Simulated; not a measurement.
# N4Np2, PBE: a self-consistent calculation at fixed positions

Program: an electronic-structure code (development build), plane waves with its own PAW datasets. The cell is a known structure type with other elements put in, at an estimated volume. It was generated, and needn't be a real material.

## Input

Lengths are in Å, energies in eV and positions fractional. Keys for the starting density, mixing and convergence are left out.

```yaml
crystal:
  lattice:
    - [0.0, 3.409149, 3.409149]
    - [3.409149, 0.0, 3.409149]
    - [3.409149, 3.409149, 0.0]
  atoms:
    - { symbol: "N", position: [0.625, 0.625, 0.625] }
    - { symbol: "N", position: [0.125, 0.625, 0.625] }
    - { symbol: "N", position: [0.625, 0.625, 0.125] }
    - { symbol: "N", position: [0.625, 0.125, 0.625] }
    - { symbol: Np, position: [0.0, 0.0, 0.0] }
    - { symbol: Np, position: [0.25, 0.25, 0.25] }
kpoints:
  mp_grid: { grid: [5, 5, 5], shift: [0.0, 0.0, 0.0] }
magnetization:
  spin_polarized: false
scf:
  occupations: { method: fermi_dirac }
  lower_state_search: "off"
hamiltonian:
  pseudopotentials: { kind: paw }
  xc: pbe
basis:
  ecutwfc: 420
```

## Result

- Free energy: -30656.6355 eV per cell, -5109.4392 eV per atom (its zero depends on the PAW datasets)
- Energy extrapolated to zero smearing: -30656.4174 eV per cell
- Valence electrons: 50
- k-points at the start of the run: 10
- Spin: not polarised

Electrons near each atom are the smooth valence density's integral over a sphere (radii in Å: N 1.02, Np 1.40). The spheres may overlap, only waves up to 11 Å⁻¹ are summed, and the values aren't ionic charges.

| Atom | Electrons |
|---|---|
| N 1 | 4.39 |
| N 2 | 4.39 |
| N 3 | 4.39 |
| N 4 | 4.39 |
| Np 5 | 12.19 |
| Np 6 | 12.19 |

Long-wave Fourier components of the smooth valence density, as the integral over the cell of the density times exp(-iG·r), in electrons:

| h k l | d, Å | Re | Im |
|---|---|---|---|
| 0 1 0 | 3.937 | 3.37 | -3.37 |
| 1 0 0 | 3.937 | 3.37 | -3.37 |
| 0 0 1 | 3.937 | 3.37 | -3.37 |
| 1 1 1 | 3.937 | 3.37 | 3.37 |
| 1 -1 0 | 2.411 | 8.78 | 0.00 |
| 0 1 -1 | 2.411 | 8.78 | 0.00 |
| 1 0 -1 | 2.411 | 8.78 | 0.00 |
| 1 2 1 | 2.411 | 8.78 | 0.00 |
| 2 1 1 | 2.411 | 8.78 | 0.00 |
| 1 1 2 | 2.411 | 8.78 | 0.00 |
| 0 2 1 | 2.056 | 5.99 | 5.99 |
| 1 2 0 | 2.056 | 5.99 | 5.99 |
| 1 -1 1 | 2.056 | 5.99 | -5.99 |
| 1 -1 -1 | 2.056 | 5.99 | 5.99 |

This state isn't known to be the ground state.
